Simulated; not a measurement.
# Yb4Si4Fe4, r2SCAN: a self-consistent calculation at fixed positions

Program: an electronic-structure code (development build), plane waves with its own PAW datasets. The cell is a known structure type with other elements put in, then strained and with its atoms displaced. It was generated, and needn't be a real material.

## Input

Lengths are in Å, energies in eV and positions fractional. Keys for the starting density, mixing and convergence are left out.

```yaml
crystal:
  lattice:
    - [7.259448, 0.190387, -0.029933]
    - [0.112566, 4.200164, -0.071219]
    - [-0.033014, -0.132857, 7.929512]
  atoms:
    - { symbol: Yb, position: [0.995308, 0.308767, 0.665849] }
    - { symbol: Yb, position: [0.50558, 0.750971, 0.197559] }
    - { symbol: Yb, position: [0.534935, 0.322511, 0.807366] }
    - { symbol: Yb, position: [0.970788, 0.73238, 0.28573] }
    - { symbol: Si, position: [0.277152, 0.26178, 0.37675] }
    - { symbol: Si, position: [0.22174, 0.751582, 0.871379] }
    - { symbol: Si, position: [0.790718, 0.247983, 0.102317] }
    - { symbol: Si, position: [0.710839, 0.767992, 0.605665] }
    - { symbol: Fe, position: [0.133676, 0.231465, 0.065666] }
    - { symbol: Fe, position: [0.358434, 0.736893, 0.541346] }
    - { symbol: Fe, position: [0.663329, 0.187186, 0.448458] }
    - { symbol: Fe, position: [0.883161, 0.785515, 0.967657] }
kpoints:
  mp_grid: { grid: [3, 4, 3], shift: [0.5, 0.0, 0.5] }
magnetization:
  spin_polarized: false
scf:
  occupations: { method: methfessel_paxton, width: 0.0902 }
  lower_state_search: standard
hamiltonian:
  pseudopotentials: { kind: paw }
  xc: r2scan
basis:
  ecutwfc: 500
```

## Result

- Free energy: -75721.4564 eV per cell, -6310.1214 eV per atom (its zero depends on the PAW datasets)
- Energy extrapolated to zero smearing: -75721.4585 eV per cell
- Valence electrons: 176
- k-points at the start of the run: 19
- Spin: not polarised

Electrons near each atom are the smooth valence density's integral over a sphere (radii in Å: Yb 1.40, Si 1.40, Fe 1.40). The spheres may overlap, only waves up to 11 Å⁻¹ are summed, and the values aren't ionic charges.

| Atom | Electrons |
|---|---|
| Yb 1 | 22.01 |
| Yb 2 | 22.01 |
| Yb 3 | 22.03 |
| Yb 4 | 22.12 |
| Si 5 | 3.25 |
| Si 6 | 3.19 |
| Si 7 | 3.49 |
| Si 8 | 3.47 |
| Fe 9 | 15.46 |
| Fe 10 | 15.45 |
| Fe 11 | 15.61 |
| Fe 12 | 15.66 |

Long-wave Fourier components of the smooth valence density, as its integral over the cell times exp(-iG·r), in electrons:

| h k l | d, Å | Re | Im |
|---|---|---|---|
| 0 0 1 | 7.926 | -1.48 | -6.58 |
| 1 0 0 | 7.252 | 4.18 | 10.3 |
| 1 0 -1 | 5.369 | 7.52 | 2.70 |
| 1 0 1 | 5.332 | 7.88 | -3.61 |
| 0 1 0 | 4.194 | -8.75 | 3.93 |
| 0 0 2 | 3.963 | -11.6 | -10.3 |
| 0 1 -1 | 3.759 | -44.8 | 17.0 |
| 1 1 0 | 3.717 | 2.67 | 1.08 |
| 0 1 1 | 3.657 | 47.3 | -9.20 |
| 2 0 0 | 3.626 | 54.7 | -0.19 |
| 1 -1 0 | 3.550 | -1.93 | 6.58 |
| 1 0 -2 | 3.488 | 23.0 | 6.74 |
| 1 0 2 | 3.467 | -13.5 | -15.2 |
| 1 1 -1 | 3.409 | -18.2 | -10.7 |

This state isn't known to be the ground state.
